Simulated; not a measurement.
# Si2Os2Ca, a composed functional: a self-consistent calculation at fixed positions

Program: an electronic-structure code (development build), plane waves with its own PAW datasets. The cell is a known structure type with other elements put in, then strained and with its atoms displaced. It was generated, and needn't be a real material.

## Input

Lengths are in Å, energies in eV and positions fractional. Keys for the starting density, mixing and convergence are left out.

```yaml
crystal:
  lattice:
    - [0.064141, 4.116306, 0.049628]
    - [4.181757, 0.064141, 0.026459]
    - [2.091828, 2.031851, -4.655677]
  atoms:
    - { symbol: Si, position: [0.393883, 0.393359, 0.233405] }
    - { symbol: Si, position: [0.60155, 0.62336, 0.770573] }
    - { symbol: Os, position: [0.753872, 0.253874, 0.496417] }
    - { symbol: Os, position: [0.26505, 0.744903, 0.48863] }
    - { symbol: Ca, position: [0.021977, 0.032826, 0.962232] }
kpoints:
  mp_grid: { grid: [5, 5, 4], shift: [0.0, 0.0, 0.0] }
magnetization:
  spin_polarized: false
scf:
  occupations: { method: fermi_dirac }
  lower_state_search: "off"
hamiltonian:
  pseudopotentials: { kind: paw }
  xc:
    exchange: { pbe: { weight: 1.0, kappa: 1.172, mu: 0.2211 } }
    correlation: lda
basis:
  ecutwfc: 420
```

## Result

- Free energy: -26114.5082 eV per cell, -5222.9016 eV per atom (its zero depends on the PAW datasets)
- Energy extrapolated to zero smearing: -26114.4608 eV per cell
- Valence electrons: 50
- k-points at the start of the run: 51
- Spin: not polarised

Electrons near each atom are the smooth valence density's integral over a sphere (radii in Å: Si 1.40, Os 1.40, Ca 1.40). The spheres may overlap, only waves up to 11 Å⁻¹ are summed, and the values aren't ionic charges.

| Atom | Electrons |
|---|---|
| Si 1 | 4.31 |
| Si 2 | 4.18 |
| Os 3 | 15.14 |
| Os 4 | 15.15 |
| Ca 5 | 8.63 |

Long-wave Fourier components of the smooth valence density, as its integral over the cell times exp(-iG·r), in electrons:

| h k l | d, Å | Re | Im |
|---|---|---|---|
| 0 0 1 | 4.692 | -17.3 | 0.60 |
| 0 1 0 | 3.836 | 3.14 | -1.26 |
| 1 0 0 | 3.802 | 2.88 | -0.93 |
| 0 1 1 | 3.801 | 5.14 | 0.45 |
| 1 0 1 | 3.735 | 4.34 | 0.66 |
| 1 1 1 | 2.978 | -10.4 | -0.58 |
| 1 -1 0 | 2.888 | -10.0 | 1.66 |
| 1 1 0 | 2.545 | 19.9 | -2.45 |
| 1 0 -1 | 2.520 | 5.97 | -1.83 |
| 0 1 -1 | 2.520 | 5.10 | -2.09 |
| 0 1 2 | 2.490 | 4.11 | 1.09 |
| 1 1 2 | 2.485 | 19.3 | 1.15 |
| 1 -1 -1 | 2.469 | 19.1 | -2.34 |
| 1 0 2 | 2.462 | 5.28 | 1.54 |

This state isn't known to be the ground state.
